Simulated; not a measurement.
# In4O6, a composed functional: a self-consistent calculation at fixed positions

Program: an electronic-structure code (development build), plane waves with its own PAW datasets. The cell is strained, with displaced atoms. It was generated, and needn't be a real material.

## Input

Lengths are in Å, energies in eV and positions fractional. Keys for the starting density, mixing and convergence are left out.

```yaml
crystal:
  lattice:
    - [2.720004, 4.82638, 0.13063]
    - [-2.689408, 4.808715, -0.055093]
    - [0.153512, -3.173256, 4.619329]
  atoms:
    - { symbol: In, position: [0.32603, 0.353636, 0.061578] }
    - { symbol: In, position: [0.136893, 0.109456, 0.368767] }
    - { symbol: In, position: [0.574555, 0.62814, 0.91099] }
    - { symbol: In, position: [0.815537, 0.868224, 0.589653] }
    - { symbol: O, position: [0.546607, 0.95923, 0.779031] }
    - { symbol: O, position: [0.225846, 0.5826, 0.748717] }
    - { symbol: O, position: [0.950426, 0.228069, 0.755448] }
    - { symbol: O, position: [0.426261, 0.060864, 0.230797] }
    - { symbol: O, position: [0.726412, 0.443647, 0.263859] }
    - { symbol: O, position: [0.0544, 0.762721, 0.251237] }
kpoints:
  mp_grid: { grid: [4, 4, 4], shift: [0.5, 0.5, 0.0] }
magnetization:
  spin_polarized: false
scf:
  occupations: { method: fermi_dirac }
  lower_state_search: "off"
hamiltonian:
  pseudopotentials: { kind: paw }
  xc: { exchange: { rpw86: 0.5, slater: 0.5 }, correlation: pbe }
basis:
  ecutwfc: 420
```

## Result

- Free energy: -25454.8750 eV per cell, -2545.4875 eV per atom (its zero depends on the PAW datasets)
- Energy extrapolated to zero smearing: -25454.8749 eV per cell
- Valence electrons: 88
- k-points at the start of the run: 32
- Spin: not polarised

Electrons near each atom are the smooth valence density's integral over a sphere (radii in Å: In 1.40, O 0.95). The spheres may overlap, only waves up to 11 Å⁻¹ are summed, and the values aren't ionic charges.

| Atom | Electrons |
|---|---|
| In 1 | 12.03 |
| In 2 | 11.99 |
| In 3 | 12.03 |
| In 4 | 11.87 |
| O 5 | 5.74 |
| O 6 | 5.79 |
| O 7 | 5.64 |
| O 8 | 5.80 |
| O 9 | 5.65 |
| O 10 | 5.73 |

Long-wave Fourier components of the smooth valence density, as its integral over the cell times exp(-iG·r), in electrons:

| h k l | d, Å | Re | Im |
|---|---|---|---|
| 0 0 1 | 4.636 | 3.72 | -0.48 |
| 1 0 0 | 4.567 | -2.65 | -3.72 |
| 1 1 -1 | 4.530 | 4.12 | -0.81 |
| 0 1 0 | 4.382 | 3.05 | 0.48 |
| 0 1 -1 | 3.992 | -7.24 | -0.65 |
| 1 1 0 | 3.989 | -6.31 | -1.10 |
| 1 0 -1 | 3.788 | -7.35 | -2.81 |
| 1 0 1 | 2.896 | -24.5 | -8.38 |
| 1 1 -2 | 2.798 | -25.7 | -1.93 |
| 2 1 -1 | 2.767 | 11.8 | 9.25 |
| 1 2 -1 | 2.753 | 13.6 | 6.38 |
| 0 1 1 | 2.727 | -22.4 | -4.02 |
| 1 -1 0 | 2.700 | 14.7 | 2.79 |
| 0 1 -2 | 2.451 | -4.40 | 0.84 |

This state isn't known to be the ground state.
